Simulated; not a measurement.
# In2ZnSe4, r2SCAN with spin-orbit coupling: a self-consistent calculation at fixed positions

Program: an electronic-structure code (development build), plane waves with its own PAW datasets. The cell is a known structure type with other elements put in, at an estimated volume. It was generated, and needn't be a real material.

## Input

Lengths are in Å, energies in eV and positions fractional. Keys for the starting density, mixing and convergence are left out.

```yaml
crystal:
  lattice:
    - [0.0, 5.793716, 0.0]
    - [5.793716, 0.0, 0.0]
    - [2.896858, 2.896858, -5.791823]
  atoms:
    - { symbol: In, position: [0.5, 0.5, 0.0] }
    - { symbol: In, position: [0.75, 0.25, 0.5] }
    - { symbol: Zn, position: [0.0, 0.0, 0.0] }
    - { symbol: Se, position: [0.375, 0.375, 0.75] }
    - { symbol: Se, position: [0.625, 0.125, 0.25] }
    - { symbol: Se, position: [0.875, 0.875, 0.75] }
    - { symbol: Se, position: [0.125, 0.625, 0.25] }
kpoints:
  mp_grid: { grid: [4, 4, 3], shift: [0.0, 0.0, 0.5] }
magnetization:
  noncollinear: true
  spin_orbit: true
scf:
  occupations: { method: fermi_dirac, width: 0.0188 }
hamiltonian:
  pseudopotentials: { kind: paw_fr }
  xc: r2scan
basis:
  ecutwfc: 500
```

## Result

- Free energy: -36432.0465 eV per cell, -5204.5781 eV per atom (its zero depends on the PAW datasets)
- Energy extrapolated to zero smearing: -36432.0465 eV per cell
- Valence electrons: 102
- k-points at the start of the run: 26
- Spin: spinor wavefunctions, with every site's spin moment under 0.01 μB

Electrons near each atom are the smooth valence density's integral over a sphere (radii in Å: In 1.40, Zn 1.40, Se 1.40). The spheres may overlap, only waves up to 11 Å⁻¹ are summed, and the values aren't ionic charges.

| Atom | Electrons |
|---|---|
| In 1 | 11.58 |
| In 2 | 11.58 |
| Zn 3 | 11.15 |
| Se 4 | 15.13 |
| Se 5 | 15.13 |
| Se 6 | 15.13 |
| Se 7 | 15.13 |

Long-wave Fourier components of the smooth valence density, as its integral over the cell times exp(-iG·r), in electrons:

| h k l | d, Å | Re | Im |
|---|---|---|---|
| 0 0 1 | 5.792 | 10.6 | 0.00 |
| 0 1 0 | 5.182 | -0.04 | -10.3 |
| 0 1 1 | 5.182 | -0.04 | 10.3 |
| 1 0 0 | 5.182 | -0.04 | 10.3 |
| 1 0 1 | 5.182 | -0.04 | -10.3 |
| 1 1 1 | 4.097 | 9.45 | 0.00 |
| 1 -1 0 | 4.097 | 9.45 | 0.00 |
| 1 1 0 | 3.345 | 25.3 | 46.7 |
| 1 1 2 | 3.345 | 25.3 | -46.7 |
| 1 -1 1 | 3.345 | 25.3 | 46.7 |
| 1 -1 -1 | 3.345 | 25.3 | -46.7 |
| 0 1 2 | 3.213 | 0.79 | -7.78 |
| 0 1 -1 | 3.213 | 0.79 | 7.78 |
| 1 0 2 | 3.213 | 0.79 | 7.78 |

This state isn't known to be the ground state.
